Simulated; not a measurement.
# Ir6Mo2, PBE: a self-consistent calculation at fixed positions

Program: an electronic-structure code (development build), plane waves with its own PAW datasets. The cell matches entry 1523680 of the Crystallography Open Database, at 0.987 times its volume per atom.

## Input

Lengths are in Å, energies in eV and positions fractional. Keys for the starting density, mixing and convergence are left out.

```yaml
crystal:
  lattice:
    - [2.731584, 4.731241, 0.0]
    - [-2.731584, 4.731241, 0.0]
    - [0.0, 0.0, 4.365955]
  atoms:
    - { symbol: Ir, position: [0.833, 0.833, 0.25] }
    - { symbol: Ir, position: [0.167, 0.666, 0.75] }
    - { symbol: Ir, position: [0.334, 0.833, 0.25] }
    - { symbol: Ir, position: [0.167, 0.167, 0.75] }
    - { symbol: Ir, position: [0.833, 0.334, 0.25] }
    - { symbol: Ir, position: [0.666, 0.167, 0.75] }
    - { symbol: Mo, position: [0.3333, 0.3334, 0.25] }
    - { symbol: Mo, position: [0.6666, 0.6667, 0.75] }
kpoints:
  mp_grid: { grid: [4, 4, 4], shift: [0.0, 0.0, 0.5] }
magnetization:
  spin_polarized: false
scf:
  occupations: { method: fermi_dirac }
  lower_state_search: "off"
hamiltonian:
  pseudopotentials: { kind: paw }
  xc: pbe
basis:
  ecutwfc: 420
```

## Result

- Free energy: -81526.6241 eV per cell, -10190.8280 eV per atom (its zero depends on the PAW datasets)
- Energy extrapolated to zero smearing: -81526.5554 eV per cell
- Valence electrons: 130
- k-points at the start of the run: 14
- Spin: not polarised

Electrons near each atom are the smooth valence density's integral over a sphere (radii in Å: Ir 1.40, Mo 1.40). The spheres may overlap, only waves up to 11 Å⁻¹ are summed, and the values aren't ionic charges.

| Atom | Electrons |
|---|---|
| Ir 1 | 16.31 |
| Ir 2 | 16.31 |
| Ir 3 | 16.31 |
| Ir 4 | 16.31 |
| Ir 5 | 16.31 |
| Ir 6 | 16.31 |
| Mo 7 | 12.97 |
| Mo 8 | 12.97 |

Long-wave Fourier components of the smooth valence density, as its integral over the cell times exp(-iG·r), in electrons:

| h k l | d, Å | Re | Im |
|---|---|---|---|
| 0 1 0 | 4.731 | 2.51 | 0.00 |
| 1 0 0 | 4.731 | 2.51 | 0.00 |
| 1 1 0 | 4.731 | 2.51 | 0.00 |
| 0 1 1 | 3.209 | 4.15 | 0.00 |
| 0 1 -1 | 3.209 | -4.15 | 0.00 |
| 1 0 1 | 3.209 | 4.15 | 0.00 |
| 1 0 -1 | 3.209 | -4.15 | 0.00 |
| 1 1 1 | 3.209 | -4.15 | 0.00 |
| 1 1 -1 | 3.209 | 4.15 | 0.00 |
| 1 -1 0 | 2.732 | -4.13 | 0.01 |
| 1 2 0 | 2.732 | -4.13 | 0.00 |
| 2 1 0 | 2.732 | -4.13 | 0.00 |
| 0 2 0 | 2.366 | -28.0 | 0.00 |
| 2 0 0 | 2.366 | -28.0 | 0.00 |

This state isn't known to be the ground state.
